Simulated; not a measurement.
# K2Sc2S4, LDA: a self-consistent calculation at fixed positions

Program: an electronic-structure code (development build), plane waves with its own PAW datasets. The cell is strained, with displaced atoms. It was generated, and needn't be a real material.

## Input

Lengths are in Å, energies in eV and positions fractional. Keys for the starting density, mixing and convergence are left out.

```yaml
crystal:
  lattice:
    - [5.488611, 3.039064, 0.14833]
    - [-2.066226, 3.449021, -0.060923]
    - [0.317121, -2.249907, 6.950915]
  atoms:
    - { symbol: K, position: [0.972703, 0.968616, 0.998343] }
    - { symbol: K, position: [0.472723, 0.508224, 0.973984] }
    - { symbol: Sc, position: [0.241219, 0.740131, 0.520421] }
    - { symbol: Sc, position: [0.749505, 0.241081, 0.493539] }
    - { symbol: S, position: [0.113127, 0.327909, 0.724118] }
    - { symbol: S, position: [0.61248, 0.801861, 0.699416] }
    - { symbol: S, position: [0.37093, 0.12688, 0.294658] }
    - { symbol: S, position: [0.909784, 0.682467, 0.331696] }
kpoints:
  mp_grid: { grid: [3, 5, 3], shift: [0.5, 0.5, 0.0] }
magnetization:
  spin_polarized: false
scf:
  occupations: { method: fermi_dirac, width: 0.0108 }
  lower_state_search: "off"
hamiltonian:
  pseudopotentials: { kind: paw }
  xc: lda
basis:
  ecutwfc: 420
```

## Result

- Free energy: -10662.5480 eV per cell, -1332.8185 eV per atom (its zero depends on the PAW datasets)
- Energy extrapolated to zero smearing: -10662.5480 eV per cell
- Valence electrons: 64
- k-points at the start of the run: 23
- Spin: not polarised

Electrons near each atom are the smooth valence density's integral over a sphere (radii in Å: K 1.40, Sc 1.40, S 1.32). The spheres may overlap, only waves up to 11 Å⁻¹ are summed, and the values aren't ionic charges.

| Atom | Electrons |
|---|---|
| K 1 | 7.92 |
| K 2 | 7.95 |
| Sc 3 | 9.64 |
| Sc 4 | 9.56 |
| S 5 | 5.40 |
| S 6 | 5.41 |
| S 7 | 5.31 |
| S 8 | 5.45 |

Long-wave Fourier components of the smooth valence density, as its integral over the cell times exp(-iG·r), in electrons:

| h k l | d, Å | Re | Im |
|---|---|---|---|
| 0 0 1 | 6.937 | -10.1 | 2.75 |
| 1 0 0 | 6.238 | 1.21 | -1.01 |
| 1 0 -1 | 4.898 | -1.50 | 0.38 |
| 1 0 1 | 4.416 | -0.15 | -1.85 |
| 0 1 -1 | 3.890 | 1.00 | 2.84 |
| 0 1 0 | 3.827 | 0.33 | 2.51 |
| 0 0 2 | 3.469 | 14.4 | 2.32 |
| 1 -1 0 | 3.360 | -0.21 | 1.24 |
| 1 -1 1 | 3.312 | 11.8 | 3.31 |
| 1 1 -1 | 3.291 | -3.35 | -0.07 |
| 1 0 -2 | 3.175 | 2.40 | 1.51 |
| 1 1 0 | 3.173 | 12.6 | 2.70 |
| 2 0 0 | 3.119 | -1.00 | 2.53 |
| 0 1 -2 | 3.080 | -2.05 | 3.13 |

This state isn't known to be the ground state.
